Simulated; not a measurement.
# Cs4Sn2As4, PBE with spin-orbit coupling: a self-consistent calculation at fixed positions

Program: an electronic-structure code (development build), plane waves with its own PAW datasets. The cell is strained, with displaced atoms. It was generated, and needn't be a real material.

## Input

Lengths are in Å, energies in eV and positions fractional. Keys for the starting density, mixing and convergence are left out.

```yaml
crystal:
  lattice:
    - [0.018396, 0.007916, 7.040441]
    - [7.443475, -3.90775, 3.535208]
    - [7.433037, 3.922833, -3.496429]
  atoms:
    - { symbol: Cs, position: [0.334749, 0.02512, 0.71457] }
    - { symbol: Cs, position: [0.687652, 0.971359, 0.315028] }
    - { symbol: Cs, position: [0.219179, 0.685299, 0.065152] }
    - { symbol: Cs, position: [0.890479, 0.292417, 0.972111] }
    - { symbol: Sn, position: [0.27998, 0.482797, 0.532943] }
    - { symbol: Sn, position: [0.759376, 0.541009, 0.449167] }
    - { symbol: As, position: [0.299992, 0.807125, 0.4151] }
    - { symbol: As, position: [0.611068, 0.256243, 0.541064] }
    - { symbol: As, position: [0.166712, 0.427467, 0.790845] }
    - { symbol: As, position: [0.818934, 0.588155, 0.226057] }
kpoints:
  mp_grid: { grid: [4, 3, 3], shift: [0.0, 0.0, 0.0] }
magnetization:
  noncollinear: true
  spin_orbit: true
scf:
  occupations: { method: fermi_dirac }
hamiltonian:
  pseudopotentials: { kind: paw_fr }
  xc: pbe
basis:
  ecutwfc: 420
```

## Result

- Free energy: -54179.6330 eV per cell, -5417.9633 eV per atom (its zero depends on the PAW datasets)
- Energy extrapolated to zero smearing: -54179.6286 eV per cell
- Valence electrons: 124
- k-points at the start of the run: 19
- Spin: spinor wavefunctions, with every site's spin moment under 0.01 μB

Electrons near each atom are the smooth valence density's integral over a sphere (radii in Å: Cs 1.40, Sn 1.40, As 1.40). The spheres may overlap, only waves up to 11 Å⁻¹ are summed, and the values aren't ionic charges.

| Atom | Electrons |
|---|---|
| Cs 1 | 6.69 |
| Cs 2 | 6.70 |
| Cs 3 | 6.71 |
| Cs 4 | 6.70 |
| Sn 5 | 12.31 |
| Sn 6 | 12.48 |
| As 7 | 13.85 |
| As 8 | 14.06 |
| As 9 | 13.94 |
| As 10 | 14.35 |

Long-wave Fourier components of the smooth valence density, as its integral over the cell times exp(-iG·r), in electrons:

| h k l | d, Å | Re | Im |
|---|---|---|---|
| 0 1 1 | 7.438 | 37.2 | -1.56 |
| 0 0 1 | 6.941 | -34.7 | -6.30 |
| 0 1 0 | 6.929 | -34.9 | 2.00 |
| 1 1 0 | 6.377 | -5.22 | 0.38 |
| 1 0 -1 | 6.351 | -2.97 | -0.48 |
| 1 0 0 | 5.244 | -3.08 | -5.01 |
| 1 1 -1 | 5.232 | 4.89 | -1.94 |
| 1 1 1 | 4.296 | -25.4 | -8.23 |
| 1 2 0 | 4.285 | 33.0 | -2.89 |
| 1 -1 -1 | 4.275 | 23.0 | 11.6 |
| 1 0 -2 | 4.274 | -16.0 | -5.08 |
| 0 1 2 | 4.194 | -15.8 | -4.44 |
| 0 2 1 | 4.187 | -22.8 | -2.01 |
| 1 2 1 | 4.064 | -4.68 | 0.44 |

This state isn't known to be the ground state.
